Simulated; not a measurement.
# ZrCl2C2N2, r2SCAN: a self-consistent calculation at fixed positions

Program: an electronic-structure code (development build), plane waves with its own PAW datasets. The system is an isolated atom, molecule or cluster in a periodic box.

## Input

Lengths are in Å, energies in eV and positions fractional. Keys for the starting density, mixing and convergence are left out.

```yaml
crystal:
  lattice:
    - [12.570417, 0.0, 0.0]
    - [0.0, 12.570417, 0.0]
    - [0.0, 0.0, 12.570417]
  atoms:
    - { symbol: Zr, position: [0.5, 0.5, 0.5] }
    - { symbol: Cl, position: [0.628520064, 0.628520064, 0.628520064] }
    - { symbol: Cl, position: [0.628520064, 0.371479936, 0.371479936] }
    - { symbol: C, position: [0.380508184, 0.619491816, 0.380508184] }
    - { symbol: "N", position: [0.327230211, 0.672769789, 0.327230211] }
    - { symbol: C, position: [0.380508184, 0.380508184, 0.619491816] }
    - { symbol: "N", position: [0.327230211, 0.327230211, 0.672769789] }
kpoints:
  mp_grid: { grid: [1, 1, 1], shift: [0.0, 0.0, 0.0] }
magnetization:
  spin_polarized: false
scf:
  occupations: { method: fermi_dirac }
  lower_state_search: "off"
hamiltonian:
  pseudopotentials: { kind: paw }
  xc: r2scan
basis:
  ecutwfc: 500
```

## Result

- Free energy: -7633.2699 eV per cell, -1090.4671 eV per atom (its zero depends on the PAW datasets)
- Energy extrapolated to zero smearing: -7633.2698 eV per cell
- Valence electrons: 44
- k-points at the start of the run: 1
- Spin: not polarised

Electrons near each atom are the smooth valence density's integral over a sphere (radii in Å: Zr 1.40, Cl 1.28, C 1.06, N 1.02). The spheres may overlap, only waves up to 11 Å⁻¹ are summed, and the values aren't ionic charges.

| Atom | Electrons |
|---|---|
| Zr 1 | 9.32 |
| Cl 2 | 6.05 |
| Cl 3 | 6.05 |
| C 4 | 4.53 |
| N 5 | 5.20 |
| C 6 | 4.53 |
| N 7 | 5.20 |

Long-wave Fourier components of the smooth valence density, as its integral over the cell times exp(-iG·r), in electrons:

| h k l | d, Å | Re | Im |
|---|---|---|---|
| 0 0 1 | 12.570 | -30.6 | 0.00 |
| 0 1 0 | 12.570 | -30.6 | 0.00 |
| 1 0 0 | 12.570 | -30.6 | -4.39 |
| 0 1 1 | 8.889 | 27.0 | 0.00 |
| 0 1 -1 | 8.889 | 18.2 | 0.00 |
| 1 0 1 | 8.889 | 22.6 | 1.19 |
| 1 0 -1 | 8.889 | 22.6 | 1.19 |
| 1 1 0 | 8.889 | 22.6 | 1.19 |
| 1 -1 0 | 8.889 | 22.6 | 1.19 |
| 1 1 1 | 7.258 | -19.1 | -13.8 |
| 1 1 -1 | 7.258 | -16.3 | 13.7 |
| 1 -1 1 | 7.258 | -16.3 | 13.7 |
| 1 -1 -1 | 7.258 | -19.1 | -13.8 |
| 0 0 2 | 6.285 | 3.99 | 0.00 |

This state isn't known to be the ground state.
